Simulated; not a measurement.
# Ho4O4Cl4, PBE: a self-consistent calculation at fixed positions

Program: an electronic-structure code (development build), plane waves with its own PAW datasets. The cell is disordered. It was generated, and needn't be a real material.

## Input

Lengths are in Å, energies in eV and positions fractional. Keys for the starting density, mixing and convergence are left out.

```yaml
crystal:
  lattice:
    - [6.099252, 0.428201, 0.544321]
    - [0.7012, 5.669842, 1.577774]
    - [0.025832, -0.298712, 6.173981]
  atoms:
    - { symbol: Ho, position: [0.718708, 0.985279, 0.789128] }
    - { symbol: Ho, position: [0.310967, 0.668334, 0.238232] }
    - { symbol: Ho, position: [0.989136, 0.43984, 0.963814] }
    - { symbol: Ho, position: [0.487239, 0.539861, 0.748491] }
    - { symbol: O, position: [0.111812, 0.035439, 0.86147] }
    - { symbol: O, position: [0.993101, 0.534031, 0.534307] }
    - { symbol: O, position: [0.206434, 0.274116, 0.500093] }
    - { symbol: O, position: [0.111413, 0.084575, 0.269925] }
    - { symbol: Cl, position: [0.729569, 0.767397, 0.38847] }
    - { symbol: Cl, position: [0.823154, 0.285761, 0.394593] }
    - { symbol: Cl, position: [0.145198, 0.909666, 0.582152] }
    - { symbol: Cl, position: [0.469982, 0.16575, 0.286291] }
kpoints:
  mp_grid: { grid: [3, 3, 3], shift: [0.0, 0.5, 0.0] }
magnetization:
  spin_polarized: false
scf:
  occupations: { method: fermi_dirac }
  lower_state_search: "off"
hamiltonian:
  pseudopotentials: { kind: paw }
  xc: pbe
basis:
  ecutwfc: 420
```

## Result

- Free energy: -51848.0351 eV per cell, -4320.6696 eV per atom (its zero depends on the PAW datasets)
- Energy extrapolated to zero smearing: -51846.6734 eV per cell
- Valence electrons: 136
- k-points at the start of the run: 14
- Spin: not polarised

Electrons near each atom are the smooth valence density's integral over a sphere (radii in Å: Ho 1.40, O 0.95, Cl 1.28). The spheres may overlap, only waves up to 11 Å⁻¹ are summed, and the values aren't ionic charges.

| Atom | Electrons |
|---|---|
| Ho 1 | 18.94 |
| Ho 2 | 18.90 |
| Ho 3 | 18.93 |
| Ho 4 | 19.02 |
| O 5 | 5.46 |
| O 6 | 5.45 |
| O 7 | 5.42 |
| O 8 | 5.51 |
| Cl 9 | 6.30 |
| Cl 10 | 6.31 |
| Cl 11 | 6.36 |
| Cl 12 | 6.22 |

Long-wave Fourier components of the smooth valence density, as its integral over the cell times exp(-iG·r), in electrons:

| h k l | d, Å | Re | Im |
|---|---|---|---|
| 0 0 1 | 6.023 | -0.19 | 11.6 |
| 1 0 0 | 5.998 | 4.96 | -6.23 |
| 0 1 0 | 5.672 | -14.1 | 5.05 |
| 0 1 1 | 4.636 | -4.16 | 0.58 |
| 1 1 0 | 4.589 | 8.26 | -2.11 |
| 1 0 1 | 4.351 | -15.9 | -0.90 |
| 1 0 -1 | 4.156 | 31.0 | 7.19 |
| 1 1 1 | 4.069 | -12.8 | -4.41 |
| 1 -1 0 | 3.772 | -3.31 | 28.4 |
| 0 1 -1 | 3.759 | -8.62 | -4.47 |
| 1 -1 -1 | 3.366 | -4.25 | -7.94 |
| 1 1 -1 | 3.339 | 3.33 | 0.07 |
| 1 -1 1 | 3.051 | -18.8 | 24.8 |
| 0 0 2 | 3.012 | -23.5 | 19.2 |

This state isn't known to be the ground state.
